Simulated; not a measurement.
# TlPr3, r2SCAN +U: a self-consistent calculation at fixed positions

Program: an electronic-structure code (development build), plane waves with its own PAW datasets. The cell is a slab in vacuum. It was generated, and needn't be a real material.

## Input

Lengths are in Å, energies in eV and positions fractional. Keys for the starting density, mixing and convergence are left out.

```yaml
crystal:
  lattice:
    - [4.9485, 0.0, 0.0]
    - [-0.243452, -5.015932, 0.0]
    - [0.0, 0.0, 11.996599]
  atoms:
    - { symbol: Tl, position: [0.954657, 0.956447, 0.29598] }
    - { symbol: Pr, position: [0.468016, 0.478958, 0.284372], spin: 2.0 }
    - { symbol: Pr, position: [0.445789, 0.009683, 0.089637], spin: 2.0 }
    - { symbol: Pr, position: [0.985749, 0.457542, 0.102324], spin: 2.0 }
kpoints:
  mp_grid: { grid: [4, 4, 1], shift: [0.0, 0.5, 0.0] }
magnetization:
  spin_polarized: true
scf:
  occupations: { method: fermi_dirac }
hamiltonian:
  pseudopotentials: { kind: paw }
  xc: r2scan
  hubbard:
    projectors: all-electron-ortho-atomic
    sites: [{ species: Pr, l: f, u: 4.12, j: 0.49 }]
basis:
  ecutwfc: 500
```

## Result

- Free energy: -32302.8227 eV per cell, -8075.7057 eV per atom (its zero depends on the PAW datasets)
- Energy extrapolated to zero smearing: -32302.7452 eV per cell
- Valence electrons: 52
- k-points at the start of the run: 8
- Spin: collinear
- Total spin moment of the cell: about 8.4 μB

Electrons near each atom are the smooth valence density's integral over a sphere (radii in Å: Tl 1.40, Pr 1.40). The spheres may overlap, only waves up to 11 Å⁻¹ are summed, and the values aren't ionic charges. The spin moments are the program's own, from other spheres that don't overlap.

| Atom | Electrons | Spin moment, μB |
|---|---|---|
| Tl 1 | 11.35 | -0.15 |
| Pr 2 | 10.42 | 2.44 |
| Pr 3 | 10.46 | 2.52 |
| Pr 4 | 10.49 | 2.49 |

Long-wave Fourier components of the smooth valence density, as its integral over the cell times exp(-iG·r), in electrons:

| h k l | d, Å | Re | Im |
|---|---|---|---|
| 0 0 1 | 11.997 | 13.9 | -37.7 |
| 0 0 2 | 5.998 | -11.4 | -8.95 |
| 0 1 0 | 5.016 | 1.07 | -1.44 |
| 1 0 0 | 4.943 | 1.40 | -1.17 |
| 0 1 1 | 4.628 | -0.67 | -3.09 |
| 0 1 -1 | 4.628 | -0.15 | -2.60 |
| 1 0 1 | 4.570 | -1.15 | -3.80 |
| 1 0 -1 | 4.570 | -0.86 | -0.77 |
| 0 0 3 | 3.999 | 7.60 | -3.03 |
| 0 1 2 | 3.848 | -2.32 | 0.01 |
| 0 1 -2 | 3.848 | 4.15 | -3.59 |
| 1 0 2 | 3.814 | -3.64 | -0.62 |
| 1 0 -2 | 3.814 | 1.12 | -2.44 |
| 1 -1 0 | 3.609 | 2.09 | -0.89 |

This state isn't known to be the ground state. An open f shell has many self-consistent states, and a run often ends in a higher one.
